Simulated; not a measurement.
# F6AsK, r2SCAN: a self-consistent calculation at fixed positions

Program: an electronic-structure code (development build), plane waves with its own PAW datasets. The cell matches entry 2310854 of the Crystallography Open Database, at 1.009 times its volume per atom.

## Input

Lengths are in Å, energies in eV and positions fractional. Keys for the starting density, mixing and convergence are left out.

```yaml
crystal:
  lattice:
    - [3.68696859, 2.12867272, 2.41886603]
    - [-3.68696859, 2.12867272, 2.41886603]
    - [0.0, -4.25734544, 2.41886603]
  atoms:
    - { symbol: F, position: [0.269, 0.269, 0.918] }
    - { symbol: F, position: [0.918, 0.269, 0.269] }
    - { symbol: F, position: [0.269, 0.918, 0.269] }
    - { symbol: F, position: [0.731, 0.731, 0.082] }
    - { symbol: F, position: [0.082, 0.731, 0.731] }
    - { symbol: F, position: [0.731, 0.082, 0.731] }
    - { symbol: As, position: [0.0, 0.0, 0.0] }
    - { symbol: K, position: [0.5, 0.5, 0.5] }
kpoints:
  mp_grid: { grid: [4, 4, 4], shift: [0.0, 0.0, 0.0] }
magnetization:
  spin_polarized: false
scf:
  occupations: { method: fermi_dirac }
  lower_state_search: "off"
hamiltonian:
  pseudopotentials: { kind: paw }
  xc: r2scan
basis:
  ecutwfc: 500
```

## Result

- Free energy: -11268.3077 eV per cell, -1408.5385 eV per atom (its zero depends on the PAW datasets)
- Energy extrapolated to zero smearing: -11268.3077 eV per cell
- Valence electrons: 66
- k-points at the start of the run: 13
- Spin: not polarised

Electrons near each atom are the smooth valence density's integral over a sphere (radii in Å: F 0.96, As 1.40, K 1.40). The spheres may overlap, only waves up to 11 Å⁻¹ are summed, and the values aren't ionic charges.

| Atom | Electrons |
|---|---|
| F 1 | 6.70 |
| F 2 | 6.70 |
| F 3 | 6.70 |
| F 4 | 6.70 |
| F 5 | 6.70 |
| F 6 | 6.70 |
| As 7 | 15.39 |
| K 8 | 7.81 |

Long-wave Fourier components of the smooth valence density, as the integral over the cell of the density times exp(-iG·r), in electrons:

| h k l | d, Å | Re | Im |
|---|---|---|---|
| 0 0 1 | 4.794 | 13.3 | 0.00 |
| 0 1 0 | 4.794 | 13.3 | 0.00 |
| 1 0 0 | 4.794 | 13.3 | 0.00 |
| 0 1 -1 | 3.687 | 14.5 | 0.00 |
| 1 0 -1 | 3.687 | 14.5 | 0.00 |
| 1 -1 0 | 3.687 | 14.5 | 0.00 |
| 1 1 0 | 3.155 | 12.9 | 0.00 |
| 0 1 1 | 3.155 | 12.9 | 0.00 |
| 1 0 1 | 3.155 | 12.9 | 0.00 |
| 1 1 -1 | 2.923 | 15.4 | 0.00 |
| 1 -1 1 | 2.923 | 15.4 | 0.00 |
| 1 -1 -1 | 2.923 | 15.4 | 0.00 |
| 1 1 1 | 2.419 | -23.0 | 0.00 |
| 0 0 2 | 2.397 | -1.25 | 0.00 |

This state isn't known to be the ground state.
